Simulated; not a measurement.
# Ba3MgV2O9, a composed functional: a self-consistent calculation at fixed positions

Program: an electronic-structure code (development build), plane waves with its own PAW datasets. The cell is a slab in vacuum. It was generated, and needn't be a real material.

## Input

Lengths are in Å, energies in eV and positions fractional. Keys for the starting density, mixing and convergence are left out.

```yaml
crystal:
  lattice:
    - [7.123922, 0.0, 0.0]
    - [0.006069, 5.799442, 0.0]
    - [0.0, 0.0, 21.22239209]
  atoms:
    - { symbol: Ba, position: [0.668516, 0.964714, 0.56163688] }
    - { symbol: Ba, position: [0.332927, 0.466023, 0.48102345] }
    - { symbol: Ba, position: [0.005438, 0.966747, 0.40095375] }
    - { symbol: Mg, position: [0.496612, 0.955706, 0.40052035] }
    - { symbol: V, position: [0.178139, 0.961703, 0.56226913] }
    - { symbol: V, position: [0.822611, 0.456712, 0.48023792] }
    - { symbol: O, position: [0.005965, 0.462774, 0.40258228] }
    - { symbol: O, position: [0.998148, 0.694408, 0.52294846] }
    - { symbol: O, position: [0.007718, 0.21554, 0.52127698] }
    - { symbol: O, position: [0.324492, 0.970633, 0.48299817] }
    - { symbol: O, position: [0.319331, 0.207541, 0.59947965] }
    - { symbol: O, position: [0.320988, 0.720831, 0.59917376] }
    - { symbol: O, position: [0.669921, 0.213328, 0.440248] }
    - { symbol: O, position: [0.677407, 0.45028, 0.55838707] }
    - { symbol: O, position: [0.675689, 0.709414, 0.44315557] }
kpoints:
  mp_grid: { grid: [3, 3, 1], shift: [0.0, 0.5, 0.0] }
magnetization:
  spin_polarized: false
scf:
  occupations: { method: fermi_dirac }
  lower_state_search: "off"
hamiltonian:
  pseudopotentials: { kind: paw }
  xc: { exchange: { rpw86: 0.21, slater: 0.79 }, correlation: lda }
efield:
  axis: 3
  dipole_correction: true
basis:
  ecutwfc: 420
```

## Result

- Free energy: -30247.6431 eV per cell, -2016.5095 eV per atom (its zero depends on the PAW datasets)
- Energy extrapolated to zero smearing: -30247.5482 eV per cell
- Valence electrons: 120
- k-points at the start of the run: 5
- Spin: not polarised

Electrons near each atom are the smooth valence density's integral over a sphere (radii in Å: Ba 1.40, Mg 1.40, V 1.40, O 0.95). The spheres may overlap, only waves up to 11 Å⁻¹ are summed, and the values aren't ionic charges.

| Atom | Electrons |
|---|---|
| Ba 1 | 7.31 |
| Ba 2 | 7.35 |
| Ba 3 | 7.32 |
| Mg 4 | 9.03 |
| V 5 | 12.58 |
| V 6 | 12.60 |
| O 7 | 5.49 |
| O 8 | 5.52 |
| O 9 | 5.54 |
| O 10 | 5.60 |
| O 11 | 5.42 |
| O 12 | 5.44 |
| O 13 | 5.58 |
| O 14 | 5.47 |
| O 15 | 5.58 |

Long-wave Fourier components of the smooth valence density, as its integral over the cell times exp(-iG·r), in electrons:

| h k l | d, Å | Re | Im |
|---|---|---|---|
| 0 0 1 | 21.222 | -108 | -3.05 |
| 0 0 2 | 10.611 | 78.1 | 4.03 |
| 1 0 0 | 7.124 | 3.13 | -1.13 |
| 0 0 3 | 7.074 | -40.1 | -2.33 |
| 1 0 1 | 6.754 | 5.58 | -2.69 |
| 1 0 -1 | 6.754 | -12.7 | 2.10 |
| 1 0 2 | 5.915 | -10.6 | 6.28 |
| 1 0 -2 | 5.915 | 20.1 | 1.17 |
| 0 1 0 | 5.799 | 8.96 | 1.25 |
| 0 1 1 | 5.594 | -6.39 | 0.14 |
| 0 1 -1 | 5.594 | -6.18 | -1.46 |
| 0 0 4 | 5.306 | 6.66 | -0.92 |
| 0 1 2 | 5.089 | -0.04 | -3.51 |
| 0 1 -2 | 5.089 | -1.04 | 1.81 |

This state isn't known to be the ground state.
